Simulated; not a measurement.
# GeSr3O, HSE06: a self-consistent calculation at fixed positions

Program: an electronic-structure code (development build), plane waves with its own PAW datasets. The cell is a known structure type with other elements put in, at an estimated volume. It was generated, and needn't be a real material.

## Input

Lengths are in Å, energies in eV and positions fractional. Keys for the starting density, mixing and convergence are left out.

```yaml
crystal:
  lattice:
    - [5.053436, 0.0, 0.0]
    - [0.0, 5.053436, 0.0]
    - [0.0, 0.0, 5.053436]
  atoms:
    - { symbol: Ge, position: [0.5, 0.5, 0.5] }
    - { symbol: Sr, position: [0.5, 0.0, 0.0] }
    - { symbol: Sr, position: [0.0, 0.5, 0.0] }
    - { symbol: Sr, position: [0.0, 0.0, 0.5] }
    - { symbol: O, position: [0.0, 0.0, 0.0] }
kpoints:
  mp_grid: { grid: [2, 2, 2], shift: [0, 0, 0] }
magnetization:
  spin_polarized: false
scf:
  occupations: { method: fermi_dirac, width: 0.0626 }
hamiltonian:
  pseudopotentials: { kind: paw }
  xc: hse06
basis:
  ecutwfc: 420
```

## Result

The hybrid ran on the mesh above. Its free energy and density were then corrected to a 4×4×4 mesh, by adding the change that a PBE run showed between the two meshes.

- Free energy: -15508.0251 eV per cell, -3101.6050 eV per atom (its zero depends on the PAW datasets)
- Valence electrons: 50
- k-points at the start of the run: 4
- Spin: not polarised

Electrons near each atom are the smooth valence density's integral over a sphere (radii in Å: Ge 1.40, Sr 1.40, O 0.95). The spheres may overlap, only waves up to 11 Å⁻¹ are summed, and the values aren't ionic charges.

| Atom | Electrons |
|---|---|
| Ge 1 | 12.83 |
| Sr 2 | 8.05 |
| Sr 3 | 8.05 |
| Sr 4 | 8.05 |
| O 5 | 5.70 |

Long-wave Fourier components of the smooth valence density, as the integral over the cell of the density times exp(-iG·r), in electrons:

| h k l | d, Å | Re | Im |
|---|---|---|---|
| 0 0 1 | 5.053 | 0.41 | 0.00 |
| 0 1 0 | 5.053 | 0.41 | 0.00 |
| 1 0 0 | 5.053 | 0.41 | 0.00 |
| 0 1 1 | 3.573 | 10.3 | 0.00 |
| 0 1 -1 | 3.573 | 10.3 | 0.00 |
| 1 0 1 | 3.573 | 10.3 | 0.00 |
| 1 0 -1 | 3.573 | 10.3 | 0.00 |
| 1 1 0 | 3.573 | 10.3 | 0.00 |
| 1 -1 0 | 3.573 | 10.3 | 0.00 |
| 1 1 1 | 2.918 | -18.3 | 0.00 |
| 1 1 -1 | 2.918 | -18.3 | 0.00 |
| 1 -1 1 | 2.918 | -18.3 | 0.00 |
| 1 -1 -1 | 2.918 | -18.3 | 0.00 |
| 0 0 2 | 2.527 | 23.6 | 0.00 |

This state isn't known to be the ground state.
